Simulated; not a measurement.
# GaTiCo2, PBE: a self-consistent calculation at fixed positions

Program: an electronic-structure code (development build), plane waves with its own PAW datasets. The cell is disordered. It was generated, and needn't be a real material.

## Input

Lengths are in Å, energies in eV and positions fractional. Keys for the starting density, mixing and convergence are left out.

```yaml
crystal:
  lattice:
    - [3.612762, 0.193534, 0.205242]
    - [-0.500542, 4.158063, 0.282076]
    - [0.269471, -0.469634, 3.602539]
  atoms:
    - { symbol: Ga, position: [0.925342, 0.361068, 0.584536] }
    - { symbol: Ti, position: [0.907118, 0.936029, 0.068651], spin: 1.0 }
    - { symbol: Co, position: [0.441646, 0.699562, 0.650702], spin: 3.0 }
    - { symbol: Co, position: [0.430366, 0.355807, 0.125751], spin: 3.0 }
kpoints:
  mp_grid: { grid: [5, 4, 5], shift: [0.0, 0.0, 0.0] }
magnetization:
  spin_polarized: true
scf:
  occupations: { method: tetrahedron }
hamiltonian:
  pseudopotentials: { kind: paw }
  xc: pbe
basis:
  ecutwfc: 420
```

## Result

- Free energy: -16534.5430 eV per cell, -4133.6358 eV per atom (its zero depends on the PAW datasets)
- Valence electrons: 59
- k-points at the start of the run: 51
- Spin: collinear
- Total spin moment of the cell: about 0.7 μB

Electrons near each atom are the smooth valence density's integral over a sphere (radii in Å: Ga 1.40, Ti 1.40, Co 1.39). The spheres may overlap, only waves up to 11 Å⁻¹ are summed, and the values aren't ionic charges. The spin moments are the program's own, from other spheres that don't overlap.

| Atom | Electrons | Spin moment, μB |
|---|---|---|
| Ga 1 | 12.64 | 0.00 |
| Ti 2 | 11.06 | -0.12 |
| Co 3 | 16.98 | 0.45 |
| Co 4 | 16.98 | 0.48 |

Long-wave Fourier components of the smooth valence density, as the integral over the cell of the density times exp(-iG·r), in electrons:

| h k l | d, Å | Re | Im |
|---|---|---|---|
| 0 1 0 | 4.181 | -11.9 | -2.23 |
| 0 0 1 | 3.608 | 0.59 | 2.98 |
| 1 0 0 | 3.591 | -9.42 | -1.65 |
| 0 1 -1 | 2.821 | 19.4 | -1.97 |
| 1 -1 0 | 2.800 | 8.97 | 11.4 |
| 1 0 1 | 2.712 | -3.23 | -0.88 |
| 1 1 0 | 2.654 | 11.8 | -0.45 |
| 0 1 1 | 2.650 | -4.14 | -8.23 |
| 1 0 -1 | 2.406 | -2.06 | -1.34 |
| 1 -1 1 | 2.373 | 5.12 | -24.9 |
| 1 1 1 | 2.189 | 21.0 | 23.5 |
| 1 1 -1 | 2.091 | -16.4 | 19.6 |
| 0 2 0 | 2.091 | -8.07 | 14.4 |
| 1 -1 -1 | 2.080 | 28.7 | 1.57 |

This state isn't known to be the ground state.
